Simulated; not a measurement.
# Ir2Zn6N2, PBE: a self-consistent calculation at fixed positions

Program: an electronic-structure code (development build), plane waves with its own PAW datasets. The cell is a known structure type with other elements put in, at an estimated volume. It was generated, and needn't be a real material.

## Input

Lengths are in Å, energies in eV and positions fractional. Keys for the starting density, mixing and convergence are left out.

```yaml
crystal:
  lattice:
    - [4.04164085, 4.04164085, 0.0]
    - [0.0, 4.04164085, 4.04164085]
    - [4.04164085, 0.0, 4.04164085]
  atoms:
    - { symbol: Ir, position: [0.0, 0.0, 0.0] }
    - { symbol: Ir, position: [0.5, 0.5, 0.5] }
    - { symbol: Zn, position: [0.0, 0.5, 0.0] }
    - { symbol: Zn, position: [0.5, 0.0, 0.5] }
    - { symbol: Zn, position: [0.0, 0.0, 0.5] }
    - { symbol: Zn, position: [0.5, 0.5, 0.0] }
    - { symbol: Zn, position: [0.0, 0.5, 0.5] }
    - { symbol: Zn, position: [0.5, 0.0, 0.0] }
    - { symbol: "N", position: [0.25, 0.25, 0.25] }
    - { symbol: "N", position: [0.75, 0.75, 0.75] }
kpoints:
  mp_grid: { grid: [4, 4, 4], shift: [0.0, 0.0, 0.0] }
magnetization:
  spin_polarized: true
  magnetic_field: 30.38
scf:
  occupations: { method: fermi_dirac }
hamiltonian:
  pseudopotentials: { kind: paw }
  xc: pbe
basis:
  ecutwfc: 420
```

## Result

- Free energy: -44548.9592 eV per cell, -4454.8959 eV per atom (its zero depends on the PAW datasets)
- Energy extrapolated to zero smearing: -44548.9166 eV per cell
- Valence electrons: 116
- k-points at the start of the run: 8
- Spin: collinear, with every site's spin moment under 0.01 μB

Electrons near each atom are the smooth valence density's integral over a sphere (radii in Å: Ir 1.40, Zn 1.40, N 1.02). The spheres may overlap, only waves up to 11 Å⁻¹ are summed, and the values aren't ionic charges.

| Atom | Electrons |
|---|---|
| Ir 1 | 15.69 |
| Ir 2 | 15.69 |
| Zn 3 | 11.50 |
| Zn 4 | 11.50 |
| Zn 5 | 11.50 |
| Zn 6 | 11.50 |
| Zn 7 | 11.50 |
| Zn 8 | 11.50 |
| N 9 | 4.94 |
| N 10 | 4.94 |

Long-wave Fourier components of the smooth valence density, as its integral over the cell times exp(-iG·r), in electrons:

| h k l | d, Å | Re | Im |
|---|---|---|---|
| 0 1 1 | 4.042 | -2.14 | 0.00 |
| 1 0 1 | 4.042 | -2.14 | 0.00 |
| 1 1 0 | 4.042 | -2.14 | 0.00 |
| 1 2 1 | 2.858 | 9.15 | 0.00 |
| 2 1 1 | 2.858 | 9.15 | 0.00 |
| 0 1 -1 | 2.858 | 9.15 | 0.00 |
| 1 0 -1 | 2.858 | 9.15 | 0.00 |
| 1 1 2 | 2.858 | 9.15 | 0.00 |
| 1 -1 0 | 2.858 | 9.15 | 0.00 |
| 0 0 2 | 2.333 | 52.4 | 0.00 |
| 0 2 0 | 2.333 | 52.4 | 0.00 |
| 2 0 0 | 2.333 | 52.4 | 0.00 |
| 2 2 2 | 2.333 | 52.4 | 0.00 |
| 0 2 2 | 2.021 | 54.5 | 0.00 |

This state isn't known to be the ground state.
